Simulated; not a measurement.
# Rh4Sb4, HSE06: a self-consistent calculation at fixed positions

Program: an electronic-structure code (development build), plane waves with its own PAW datasets. The cell matches entry 9008942 of the Crystallography Open Database, at 1.009 times its volume per atom.

## Input

Lengths are in Å, energies in eV and positions fractional. Keys for the starting density, mixing and convergence are left out.

```yaml
crystal:
  lattice:
    - [6.352308, 0.0, 0.0]
    - [0.0, 5.970146, 0.0]
    - [0.0, 0.0, 3.887817]
  atoms:
    - { symbol: Rh, position: [0.192, 0.01, 0.25] }
    - { symbol: Rh, position: [0.808, 0.99, 0.75] }
    - { symbol: Rh, position: [0.692, 0.49, 0.75] }
    - { symbol: Rh, position: [0.308, 0.51, 0.25] }
    - { symbol: Sb, position: [0.59, 0.195, 0.25] }
    - { symbol: Sb, position: [0.41, 0.805, 0.75] }
    - { symbol: Sb, position: [0.09, 0.305, 0.75] }
    - { symbol: Sb, position: [0.91, 0.695, 0.25] }
kpoints:
  mp_grid: { grid: [2, 2, 3], shift: [0, 0, 0] }
magnetization:
  spin_polarized: false
scf:
  occupations: { method: fermi_dirac, width: 0.0995 }
hamiltonian:
  pseudopotentials: { kind: paw }
  xc: hse06
basis:
  ecutwfc: 420
```

## Result

The hybrid ran on the mesh above. Its free energy and density were then corrected to a 3×3×5 mesh, by adding the change that a PBE run showed between the two meshes.

- Free energy: -51579.5244 eV per cell, -6447.4406 eV per atom (its zero depends on the PAW datasets)
- Valence electrons: 128
- k-points at the start of the run: 8
- Spin: not polarised

Electrons near each atom are the smooth valence density's integral over a sphere (radii in Å: Rh 1.40, Sb 1.40). The spheres may overlap, only waves up to 11 Å⁻¹ are summed, and the values aren't ionic charges.

| Atom | Electrons |
|---|---|
| Rh 1 | 16.47 |
| Rh 2 | 16.47 |
| Rh 3 | 16.47 |
| Rh 4 | 16.47 |
| Sb 5 | 13.23 |
| Sb 6 | 13.23 |
| Sb 7 | 13.23 |
| Sb 8 | 13.23 |

Long-wave Fourier components of the smooth valence density, as its integral over the cell times exp(-iG·r), in electrons:

| h k l | d, Å | Re | Im |
|---|---|---|---|
| 1 1 0 | 4.350 | 6.39 | 0.00 |
| 1 -1 0 | 4.350 | 6.39 | 0.00 |
| 1 0 1 | 3.316 | -23.0 | 0.00 |
| 1 0 -1 | 3.316 | 23.0 | 0.00 |
| 2 0 0 | 3.176 | -18.0 | 0.00 |
| 0 2 0 | 2.985 | 15.5 | 0.00 |
| 1 1 1 | 2.899 | 26.3 | 0.00 |
| 1 1 -1 | 2.899 | -26.3 | 0.00 |
| 1 -1 1 | 2.899 | -26.3 | 0.00 |
| 1 -1 -1 | 2.899 | 26.3 | 0.00 |
| 2 1 0 | 2.804 | -30.1 | 0.00 |
| 2 -1 0 | 2.804 | 30.1 | 0.00 |
| 1 2 0 | 2.702 | 6.50 | 0.00 |
| 1 -2 0 | 2.702 | -6.50 | 0.00 |

This state isn't known to be the ground state.
